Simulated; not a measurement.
# SnHgK2Se4, r2SCAN: a self-consistent calculation at fixed positions

Program: an electronic-structure code (development build), plane waves with its own PAW datasets. The cell is strained, with displaced atoms. It was generated, and needn't be a real material.

## Input

Lengths are in Å, energies in eV and positions fractional. Keys for the starting density, mixing and convergence are left out.

```yaml
crystal:
  lattice:
    - [-4.140522, 3.913592, 3.567078]
    - [3.982386, -3.892846, 3.359409]
    - [4.258828, 4.011152, -3.542994]
  atoms:
    - { symbol: Sn, position: [0.514522, 0.524811, 0.030771] }
    - { symbol: Hg, position: [0.028043, 0.0187, 0.017866] }
    - { symbol: K, position: [0.472127, 0.997505, 0.49875] }
    - { symbol: K, position: [0.010905, 0.475129, 0.493302] }
    - { symbol: Se, position: [0.539347, 0.559187, 0.649484] }
    - { symbol: Se, position: [0.439013, 0.068235, 0.005694] }
    - { symbol: Se, position: [0.933479, 0.917692, 0.327539] }
    - { symbol: Se, position: [0.109084, 0.448921, 0.99033] }
kpoints:
  mp_grid: { grid: [4, 4, 3], shift: [0.0, 0.5, 0.5] }
magnetization:
  spin_polarized: false
scf:
  occupations: { method: fermi_dirac }
  lower_state_search: "off"
hamiltonian:
  pseudopotentials: { kind: paw }
  xc: r2scan
basis:
  ecutwfc: 500
```

## Result

- Free energy: -44870.2614 eV per cell, -5608.7827 eV per atom (its zero depends on the PAW datasets)
- Energy extrapolated to zero smearing: -44870.2614 eV per cell
- Valence electrons: 116
- k-points at the start of the run: 24
- Spin: not polarised

Electrons near each atom are the smooth valence density's integral over a sphere (radii in Å: Sn 1.40, Hg 1.40, K 1.40, Se 1.40). The spheres may overlap, only waves up to 11 Å⁻¹ are summed, and the values aren't ionic charges.

| Atom | Electrons |
|---|---|
| Sn 1 | 12.26 |
| Hg 2 | 18.61 |
| K 3 | 7.84 |
| K 4 | 7.85 |
| Se 5 | 14.98 |
| Se 6 | 14.97 |
| Se 7 | 15.15 |
| Se 8 | 15.09 |

Long-wave Fourier components of the smooth valence density, as its integral over the cell times exp(-iG·r), in electrons:

| h k l | d, Å | Re | Im |
|---|---|---|---|
| 0 0 1 | 5.794 | 27.4 | -5.20 |
| 1 -1 0 | 5.626 | 25.3 | 2.23 |
| 1 0 -1 | 5.420 | 2.90 | 2.18 |
| 1 0 0 | 5.230 | 2.53 | -8.65 |
| 0 1 -1 | 5.194 | 5.09 | 6.31 |
| 0 1 0 | 5.183 | 4.29 | 0.54 |
| 1 -1 -1 | 4.116 | 11.4 | 4.84 |
| 1 -1 1 | 3.961 | 4.49 | -3.78 |
| 1 1 -1 | 3.461 | -12.1 | 1.36 |
| 1 0 -2 | 3.313 | 1.39 | -40.1 |
| 2 -1 -1 | 3.258 | 10.2 | 31.9 |
| 0 1 -2 | 3.219 | 2.65 | -30.0 |
| 0 1 1 | 3.212 | 7.58 | -31.0 |
| 1 0 1 | 3.184 | 6.37 | -32.6 |

This state isn't known to be the ground state.
